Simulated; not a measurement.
# Br2Ba2Cl2, r2SCAN: a self-consistent calculation at fixed positions

Program: an electronic-structure code (development build), plane waves with its own PAW datasets. The cell is a known structure type with other elements put in, then strained and with its atoms displaced. It was generated, and needn't be a real material.

## Input

Lengths are in Å, energies in eV and positions fractional. Keys for the starting density, mixing and convergence are left out.

```yaml
crystal:
  lattice:
    - [4.861236, -0.023224, 0.004536]
    - [-0.023224, 4.827104, 0.025763]
    - [0.007472, 0.042439, 7.961619]
  atoms:
    - { symbol: Br, position: [0.230634, 0.199064, 0.674452] }
    - { symbol: Br, position: [0.774048, 0.747887, 0.350568] }
    - { symbol: Ba, position: [0.279376, 0.235111, 0.249707] }
    - { symbol: Ba, position: [0.776817, 0.790029, 0.810263] }
    - { symbol: Cl, position: [0.757778, 0.216851, 0.967305] }
    - { symbol: Cl, position: [0.277692, 0.734766, 0.972159] }
kpoints:
  mp_grid: { grid: [4, 4, 3], shift: [0.5, 0.0, 0.0] }
magnetization:
  spin_polarized: false
scf:
  occupations: { method: fermi_dirac }
  lower_state_search: "off"
hamiltonian:
  pseudopotentials: { kind: paw }
  xc: r2scan
basis:
  ecutwfc: 500
```

## Result

- Free energy: -19696.0321 eV per cell, -3282.6720 eV per atom (its zero depends on the PAW datasets)
- Energy extrapolated to zero smearing: -19696.0321 eV per cell
- Valence electrons: 48
- k-points at the start of the run: 24
- Spin: not polarised

Electrons near each atom are the smooth valence density's integral over a sphere (radii in Å: Br 1.40, Ba 1.40, Cl 1.28). The spheres may overlap, only waves up to 11 Å⁻¹ are summed, and the values aren't ionic charges.

| Atom | Electrons |
|---|---|
| Br 1 | 6.14 |
| Br 2 | 6.10 |
| Ba 3 | 7.27 |
| Ba 4 | 7.55 |
| Cl 5 | 6.42 |
| Cl 6 | 6.35 |

Long-wave Fourier components of the smooth valence density, as its integral over the cell times exp(-iG·r), in electrons:

| h k l | d, Å | Re | Im |
|---|---|---|---|
| 0 0 1 | 7.961 | 9.13 | 2.54 |
| 1 0 0 | 4.861 | 0.64 | 0.14 |
| 0 1 0 | 4.827 | 4.30 | 0.29 |
| 1 0 1 | 4.152 | -3.70 | 3.13 |
| 0 1 1 | 4.147 | -2.14 | 3.58 |
| 1 0 -1 | 4.145 | 1.78 | -0.22 |
| 0 1 -1 | 4.108 | 2.94 | -0.81 |
| 0 0 2 | 3.981 | -3.63 | 7.63 |
| 1 -1 0 | 3.442 | 7.41 | 0.07 |
| 1 1 0 | 3.409 | -6.58 | 1.40 |
| 1 -1 -1 | 3.166 | -7.66 | 3.94 |
| 1 -1 1 | 3.152 | -10.7 | 1.45 |
| 1 1 1 | 3.144 | 9.73 | 3.18 |
| 1 1 -1 | 3.123 | 8.84 | -0.64 |

This state isn't known to be the ground state.
